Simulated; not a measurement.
# Hg2Cl8PdCs2, a composed functional: a self-consistent calculation at fixed positions

Program: an electronic-structure code (development build), plane waves with its own PAW datasets. The cell is a known structure type with other elements put in, at an estimated volume. It was generated, and needn't be a real material.

## Input

Lengths are in Å, energies in eV and positions fractional. Keys for the starting density, mixing and convergence are left out.

```yaml
crystal:
  lattice:
    - [5.717982, 3.405746, 0.0]
    - [5.717982, -3.405746, 0.0]
    - [3.353436, 0.0, -9.233539]
  atoms:
    - { symbol: Hg, position: [0.1336, 0.1336, 0.6018] }
    - { symbol: Hg, position: [0.8664, 0.8664, 0.3982] }
    - { symbol: Cl, position: [0.9191, 0.9191, 0.691] }
    - { symbol: Cl, position: [0.0809, 0.0809, 0.309] }
    - { symbol: Cl, position: [0.8981, 0.3693, 0.865] }
    - { symbol: Cl, position: [0.6307, 0.1019, 0.135] }
    - { symbol: Cl, position: [0.1019, 0.6307, 0.135] }
    - { symbol: Cl, position: [0.3693, 0.8981, 0.865] }
    - { symbol: Pd, position: [0.0, 0.0, 0.0] }
    - { symbol: Cs, position: [0.3732, 0.3732, 0.8335] }
    - { symbol: Cs, position: [0.6268, 0.6268, 0.1665] }
    - { symbol: Cl, position: [0.3472, 0.3472, 0.499] }
    - { symbol: Cl, position: [0.6528, 0.6528, 0.501] }
kpoints:
  mp_grid: { grid: [3, 3, 2], shift: [0.5, 0.5, 0.0] }
magnetization:
  spin_polarized: false
scf:
  occupations: { method: gaussian, width: 0.017 }
  lower_state_search: "off"
hamiltonian:
  pseudopotentials: { kind: paw }
  xc: { exchange: r2scan, correlation: pbe }
basis:
  ecutwfc: 500
```

## Result

- Free energy: -54693.6473 eV per cell, -4207.2036 eV per atom (its zero depends on the PAW datasets)
- Energy extrapolated to zero smearing: -54693.6473 eV per cell
- Valence electrons: 132
- k-points at the start of the run: 8
- Spin: not polarised

Electrons near each atom are the smooth valence density's integral over a sphere (radii in Å: Hg 1.40, Cl 1.28, Pd 1.40, Cs 1.40). The spheres may overlap, only waves up to 11 Å⁻¹ are summed, and the values aren't ionic charges.

| Atom | Electrons |
|---|---|
| Hg 1 | 18.57 |
| Hg 2 | 18.57 |
| Cl 3 | 6.27 |
| Cl 4 | 6.27 |
| Cl 5 | 6.31 |
| Cl 6 | 6.31 |
| Cl 7 | 6.31 |
| Cl 8 | 6.31 |
| Pd 9 | 17.43 |
| Cs 10 | 6.73 |
| Cs 11 | 6.73 |
| Cl 12 | 6.28 |
| Cl 13 | 6.28 |

Long-wave Fourier components of the smooth valence density, as its integral over the cell times exp(-iG·r), in electrons:

| h k l | d, Å | Re | Im |
|---|---|---|---|
| 0 0 1 | 9.233 | -5.71 | 0.00 |
| 0 1 0 | 5.754 | 34.6 | 0.00 |
| 1 0 0 | 5.754 | 34.6 | 0.00 |
| 1 1 1 | 5.539 | 36.0 | 0.00 |
| 1 1 0 | 5.375 | 11.1 | 0.00 |
| 0 1 1 | 5.341 | 15.4 | 0.00 |
| 1 0 1 | 5.341 | 15.4 | 0.00 |
| 0 0 2 | 4.617 | 18.5 | 0.00 |
| 0 1 -1 | 4.526 | -19.7 | 0.00 |
| 1 0 -1 | 4.526 | -19.7 | 0.00 |
| 1 1 2 | 4.303 | -6.38 | 0.00 |
| 1 1 -1 | 4.079 | 0.05 | 0.00 |
| 0 1 2 | 3.973 | 0.03 | 0.00 |
| 1 0 2 | 3.973 | 0.03 | 0.00 |

This state isn't known to be the ground state.
